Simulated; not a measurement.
# Sr2SeBrPt2, Hartree-Fock: a self-consistent calculation at fixed positions

Program: an electronic-structure code (development build), plane waves with its own PAW datasets. The cell is a known structure type with other elements put in, at an estimated volume. It was generated, and needn't be a real material.

## Input

Lengths are in Å, energies in eV and positions fractional. Keys for the starting density, mixing and convergence are left out.

```yaml
crystal:
  lattice:
    - [2.152073, 3.727497, 0.0]
    - [-2.152073, 3.727497, 0.0]
    - [-2.152073, 1.242495, 10.166526]
  atoms:
    - { symbol: Sr, position: [0.7467, 0.5066, 0.2401] }
    - { symbol: Sr, position: [0.2533, 0.4934, 0.7599] }
    - { symbol: Se, position: [0.5, 0.0, 0.5] }
    - { symbol: Br, position: [0.0, 0.0, 0.0] }
    - { symbol: Pt, position: [0.436, 0.128, 0.308] }
    - { symbol: Pt, position: [0.564, 0.872, 0.692] }
kpoints:
  mp_grid: { grid: [3, 3, 1], shift: [0, 0, 0] }
magnetization:
  spin_polarized: false
scf:
  occupations: { method: fermi_dirac }
hamiltonian:
  pseudopotentials: { kind: paw }
  xc: hf
basis:
  ecutwfc: 420
```

## Result

The hybrid ran on the mesh above. Its free energy and density were then corrected to a 5×5×2 mesh, by adding the change that a PBE run showed between the two meshes.

- Free energy: -39956.4322 eV per cell, -6659.4054 eV per atom (its zero depends on the PAW datasets)
- Valence electrons: 79
- k-points at the start of the run: 4
- Spin: not polarised

Electrons near each atom are the smooth valence density's integral over a sphere (radii in Å: Sr 1.40, Se 1.40, Br 1.40, Pt 1.40). The spheres may overlap, only waves up to 11 Å⁻¹ are summed, and the values aren't ionic charges.

| Atom | Electrons |
|---|---|
| Sr 1 | 8.28 |
| Sr 2 | 8.28 |
| Se 3 | 17.01 |
| Br 4 | 6.12 |
| Pt 5 | 17.98 |
| Pt 6 | 17.98 |

Long-wave Fourier components of the smooth valence density, as its integral over the cell times exp(-iG·r), in electrons:

| h k l | d, Å | Re | Im |
|---|---|---|---|
| 0 0 1 | 10.166 | -20.0 | 0.00 |
| 0 0 2 | 5.083 | -17.6 | 0.00 |
| 1 1 0 | 3.700 | -32.3 | 0.00 |
| 1 0 0 | 3.700 | -32.3 | 0.00 |
| 0 1 1 | 3.700 | -32.2 | 0.00 |
| 1 1 1 | 3.621 | 22.5 | 0.00 |
| 0 1 0 | 3.621 | 22.5 | 0.00 |
| 1 0 -1 | 3.621 | 22.5 | 0.00 |
| 0 0 3 | 3.389 | 11.7 | 0.00 |
| 1 0 1 | 3.349 | 24.5 | 0.00 |
| 1 1 -1 | 3.349 | 24.5 | 0.00 |
| 0 1 2 | 3.349 | 24.4 | 0.00 |
| 0 1 -1 | 3.181 | 0.90 | 0.00 |
| 1 1 2 | 3.181 | 0.84 | 0.00 |

This state isn't known to be the ground state.
